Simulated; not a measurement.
# LuW, r2SCAN: a self-consistent calculation at fixed positions

Program: an electronic-structure code (development build), plane waves with its own PAW datasets. The cell is a known structure type with other elements put in, at an estimated volume. It was generated, and needn't be a real material.

## Input

Lengths are in Å, energies in eV and positions fractional. Keys for the starting density, mixing and convergence are left out.

```yaml
crystal:
  lattice:
    - [3.426763, 0.0, 0.0]
    - [0.0, 3.426763, 0.0]
    - [0.0, 0.0, 3.426763]
  atoms:
    - { symbol: Lu, position: [0.0, 0.0, 0.0] }
    - { symbol: W, position: [0.5, 0.5, 0.5] }
kpoints:
  mp_grid: { grid: [5, 5, 5], shift: [0.5, 0.5, 0.5] }
magnetization:
  spin_polarized: false
scf:
  occupations: { method: fermi_dirac, width: 0.103 }
  lower_state_search: "off"
hamiltonian:
  pseudopotentials: { kind: paw }
  xc: r2scan
basis:
  ecutwfc: 500
```

## Result

- Free energy: -25139.3857 eV per cell, -12569.6929 eV per atom (its zero depends on the PAW datasets)
- Energy extrapolated to zero smearing: -25139.3357 eV per cell
- Valence electrons: 39
- k-points at the start of the run: 10
- Spin: not polarised

Electrons near each atom are the smooth valence density's integral over a sphere (radii in Å: Lu 1.40, W 1.40). The spheres may overlap, only waves up to 11 Å⁻¹ are summed, and the values aren't ionic charges.

| Atom | Electrons |
|---|---|
| Lu 1 | 23.18 |
| W 2 | 12.32 |

Long-wave Fourier components of the smooth valence density, as its integral over the cell times exp(-iG·r), in electrons:

| h k l | d, Å | Re | Im |
|---|---|---|---|
| 0 0 1 | 3.427 | 10.1 | 0.00 |
| 0 1 0 | 3.427 | 10.1 | 0.00 |
| 1 0 0 | 3.427 | 10.1 | 0.00 |
| 0 1 1 | 2.423 | 20.3 | 0.00 |
| 0 1 -1 | 2.423 | 20.3 | 0.00 |
| 1 0 1 | 2.423 | 20.3 | 0.00 |
| 1 0 -1 | 2.423 | 20.3 | 0.00 |
| 1 1 0 | 2.423 | 20.3 | 0.00 |
| 1 -1 0 | 2.423 | 20.3 | 0.00 |
| 1 1 1 | 1.978 | 8.64 | 0.00 |
| 1 1 -1 | 1.978 | 8.64 | 0.00 |
| 1 -1 1 | 1.978 | 8.64 | 0.00 |
| 1 -1 -1 | 1.978 | 8.64 | 0.00 |
| 0 0 2 | 1.713 | 13.3 | 0.00 |

This state isn't known to be the ground state.
